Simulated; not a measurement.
# Sn8Ag8Sr, r2SCAN: a self-consistent calculation at fixed positions

Program: an electronic-structure code (development build), plane waves with its own PAW datasets. The system is an isolated atom, molecule or cluster in a periodic box.

## Input

Lengths are in Å, energies in eV and positions fractional. Keys for the starting density, mixing and convergence are left out.

```yaml
crystal:
  lattice:
    - [18.977659, 0.0, 0.0]
    - [0.0, 18.13349, 0.0]
    - [0.0, 0.0, 18.776097]
  atoms:
    - { symbol: Sn, position: [0.631318112, 0.625413989, 0.437274923] }
    - { symbol: Sn, position: [0.555201604, 0.575055965, 0.335074801] }
    - { symbol: Ag, position: [0.512921721, 0.426693585, 0.316341626] }
    - { symbol: Ag, position: [0.404199597, 0.573238043, 0.339634837] }
    - { symbol: Sn, position: [0.42987106, 0.667072792, 0.576661796] }
    - { symbol: Ag, position: [0.578284078, 0.672447991, 0.566123266] }
    - { symbol: Sn, position: [0.348019493, 0.619739056, 0.47112128] }
    - { symbol: Ag, position: [0.312981752, 0.470032909, 0.457541592] }
    - { symbol: Sn, position: [0.647404919, 0.385286099, 0.5273997] }
    - { symbol: Ag, position: [0.687018248, 0.530817707, 0.545259988] }
    - { symbol: Sn, position: [0.566435501, 0.334083547, 0.424341255] }
    - { symbol: Ag, position: [0.417508755, 0.327552009, 0.431840845] }
    - { symbol: Sn, position: [0.443169125, 0.425647642, 0.670351159] }
    - { symbol: Ag, position: [0.596654049, 0.432206232, 0.661589111] }
    - { symbol: Ag, position: [0.478288335, 0.577220206, 0.683658374] }
    - { symbol: Sn, position: [0.367706623, 0.381460214, 0.564188789] }
    - { symbol: Sr, position: [0.494596691, 0.505736609, 0.499122919] }
kpoints:
  mp_grid: { grid: [1, 1, 1], shift: [0.0, 0.0, 0.0] }
magnetization:
  spin_polarized: false
scf:
  occupations: { method: fermi_dirac }
  lower_state_search: "off"
hamiltonian:
  pseudopotentials: { kind: paw }
  xc: r2scan
basis:
  ecutwfc: 500
```

## Result

- Free energy: -112680.4343 eV per cell, -6628.2608 eV per atom (its zero depends on the PAW datasets)
- Energy extrapolated to zero smearing: -112680.1192 eV per cell
- Valence electrons: 274
- k-points at the start of the run: 1
- Spin: not polarised

Electrons near each atom are the smooth valence density's integral over a sphere (radii in Å: Sn 1.40, Ag 1.40, Sr 1.40). The spheres may overlap, only waves up to 11 Å⁻¹ are summed, and the values aren't ionic charges.

| Atom | Electrons |
|---|---|
| Sn 1 | 12.25 |
| Sn 2 | 12.24 |
| Ag 3 | 17.93 |
| Ag 4 | 17.93 |
| Sn 5 | 12.22 |
| Ag 6 | 17.95 |
| Sn 7 | 12.21 |
| Ag 8 | 17.95 |
| Sn 9 | 12.21 |
| Ag 10 | 17.94 |
| Sn 11 | 12.20 |
| Ag 12 | 17.93 |
| Sn 13 | 12.22 |
| Ag 14 | 17.91 |
| Ag 15 | 17.95 |
| Sn 16 | 12.25 |
| Sr 17 | 7.99 |

Long-wave Fourier components of the smooth valence density, as its integral over the cell times exp(-iG·r), in electrons:

| h k l | d, Å | Re | Im |
|---|---|---|---|
| 1 0 0 | 18.978 | -211 | -2.43 |
| 0 0 1 | 18.776 | -206 | 0.42 |
| 0 1 0 | 18.134 | -210 | 2.30 |
| 1 0 1 | 13.347 | 137 | 1.47 |
| 1 0 -1 | 13.347 | 164 | 1.69 |
| 1 1 0 | 13.111 | 154 | -0.04 |
| 1 -1 0 | 13.111 | 164 | 3.44 |
| 0 1 1 | 13.044 | 146 | -2.65 |
| 0 1 -1 | 13.044 | 160 | -1.29 |
| 1 1 1 | 10.749 | -79.8 | 1.01 |
| 1 1 -1 | 10.749 | -124 | -0.27 |
| 1 -1 1 | 10.749 | -113 | -2.71 |
| 1 -1 -1 | 10.749 | -119 | -2.43 |
| 2 0 0 | 9.489 | 77.8 | 3.36 |

This state isn't known to be the ground state.
